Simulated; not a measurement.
# B2Os3Lu, PBE: a self-consistent calculation at fixed positions

Program: an electronic-structure code (development build), plane waves with its own PAW datasets. The cell is strained, with displaced atoms. It was generated, and needn't be a real material.

## Input

Lengths are in Å, energies in eV and positions fractional. Keys for the starting density, mixing and convergence are left out.

```yaml
crystal:
  lattice:
    - [5.508064, -0.039249, -0.009843]
    - [-2.788023, 4.747392, 0.037054]
    - [-0.005529, 0.020841, 3.062289]
  atoms:
    - { symbol: B, position: [0.301549, 0.655835, 0.924173] }
    - { symbol: B, position: [0.680388, 0.360155, 0.972992] }
    - { symbol: Os, position: [0.448454, 0.00251, 0.484493] }
    - { symbol: Os, position: [0.480095, 0.450384, 0.490931] }
    - { symbol: Os, position: [0.016766, 0.495612, 0.501051] }
    - { symbol: Lu, position: [0.996203, 0.00678, 0.006794] }
kpoints:
  mp_grid: { grid: [4, 4, 6], shift: [0.5, 0.0, 0.0] }
magnetization:
  spin_polarized: false
scf:
  occupations: { method: fermi_dirac }
  lower_state_search: "off"
hamiltonian:
  pseudopotentials: { kind: paw }
  xc: pbe
basis:
  ecutwfc: 420
```

## Result

- Free energy: -49198.1101 eV per cell, -8199.6850 eV per atom (its zero depends on the PAW datasets)
- Energy extrapolated to zero smearing: -49198.0536 eV per cell
- Valence electrons: 79
- k-points at the start of the run: 48
- Spin: not polarised

Electrons near each atom are the smooth valence density's integral over a sphere (radii in Å: B 1.15, Os 1.40, Lu 1.40). The spheres may overlap, only waves up to 11 Å⁻¹ are summed, and the values aren't ionic charges.

| Atom | Electrons |
|---|---|
| B 1 | 3.52 |
| B 2 | 3.38 |
| Os 3 | 15.29 |
| Os 4 | 15.36 |
| Os 5 | 15.47 |
| Lu 6 | 23.01 |

Long-wave Fourier components of the smooth valence density, as its integral over the cell times exp(-iG·r), in electrons:

| h k l | d, Å | Re | Im |
|---|---|---|---|
| 1 -1 0 | 4.789 | 6.73 | -3.74 |
| 1 0 0 | 4.730 | 7.50 | -6.53 |
| 0 1 0 | 4.727 | 6.42 | -5.18 |
| 0 0 1 | 3.062 | -7.69 | -1.12 |
| 2 -1 0 | 2.754 | 8.64 | 9.51 |
| 1 -2 0 | 2.752 | 11.6 | 1.99 |
| 1 1 0 | 2.719 | 9.76 | 1.30 |
| 1 -1 -1 | 2.591 | 22.4 | 4.69 |
| 0 1 1 | 2.586 | 21.2 | 0.50 |
| 1 0 1 | 2.575 | 22.0 | 4.90 |
| 1 -1 1 | 2.568 | 21.1 | 2.88 |
| 1 0 -1 | 2.566 | 21.8 | 4.34 |
| 0 1 -1 | 2.554 | 21.9 | 3.45 |
| 2 -2 0 | 2.394 | 32.0 | 1.64 |

This state isn't known to be the ground state.
